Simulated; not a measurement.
# SrBi2O6, r2SCAN: a self-consistent calculation at fixed positions

Program: an electronic-structure code (development build), plane waves with its own PAW datasets. The cell is a slab in vacuum. It was generated, and needn't be a real material.

## Input

Lengths are in Å, energies in eV and positions fractional. Keys for the starting density, mixing and convergence are left out.

```yaml
crystal:
  lattice:
    - [5.330882, 0.0, 0.0]
    - [0.116107, 5.575151, 0.0]
    - [0.0, 0.0, 16.623088]
  atoms:
    - { symbol: Sr, position: [0.012299, 0.077008, 0.051436] }
    - { symbol: Bi, position: [0.490242, 0.575496, 0.135568] }
    - { symbol: Bi, position: [0.516509, 0.055114, 0.236317] }
    - { symbol: O, position: [0.273531, 0.887814, 0.152624] }
    - { symbol: O, position: [0.285057, 0.377874, 0.220605] }
    - { symbol: O, position: [0.288253, 0.439614, 0.044184] }
    - { symbol: O, position: [0.699966, 0.258179, 0.16084] }
    - { symbol: O, position: [0.725993, 0.747196, 0.223386] }
    - { symbol: O, position: [0.729846, 0.67546, 0.04996] }
kpoints:
  mp_grid: { grid: [4, 3, 1], shift: [0.5, 0.0, 0.0] }
magnetization:
  spin_polarized: false
scf:
  occupations: { method: fermi_dirac }
  lower_state_search: "off"
hamiltonian:
  pseudopotentials: { kind: paw }
  xc: r2scan
basis:
  ecutwfc: 500
```

## Result

- Free energy: -31780.9323 eV per cell, -3531.2147 eV per atom (its zero depends on the PAW datasets)
- Energy extrapolated to zero smearing: -31780.8163 eV per cell
- Valence electrons: 76
- k-points at the start of the run: 6
- Spin: not polarised

Electrons near each atom are the smooth valence density's integral over a sphere (radii in Å: Sr 1.40, Bi 1.40, O 0.95). The spheres may overlap, only waves up to 11 Å⁻¹ are summed, and the values aren't ionic charges.

| Atom | Electrons |
|---|---|
| Sr 1 | 7.95 |
| Bi 2 | 13.25 |
| Bi 3 | 13.10 |
| O 4 | 5.71 |
| O 5 | 5.56 |
| O 6 | 5.56 |
| O 7 | 5.77 |
| O 8 | 5.60 |
| O 9 | 5.55 |

Long-wave Fourier components of the smooth valence density, as its integral over the cell times exp(-iG·r), in electrons:

| h k l | d, Å | Re | Im |
|---|---|---|---|
| 0 0 1 | 16.623 | 40.1 | -53.8 |
| 0 0 2 | 8.312 | -13.9 | -42.3 |
| 0 1 0 | 5.575 | -1.10 | 0.72 |
| 0 0 3 | 5.541 | -18.2 | -2.41 |
| 1 0 0 | 5.330 | -22.5 | -0.12 |
| 0 1 1 | 5.286 | -5.90 | -0.03 |
| 0 1 -1 | 5.286 | -5.65 | 4.18 |
| 1 0 1 | 5.075 | -4.74 | 20.8 |
| 1 0 -1 | 5.075 | -6.21 | -23.3 |
| 0 1 2 | 4.630 | -5.07 | 8.18 |
| 0 1 -2 | 4.630 | -10.9 | -3.59 |
| 1 0 2 | 4.487 | 17.2 | 10.2 |
| 1 0 -2 | 4.487 | 19.1 | -14.3 |
| 0 0 4 | 4.156 | 6.28 | 4.43 |

This state isn't known to be the ground state.
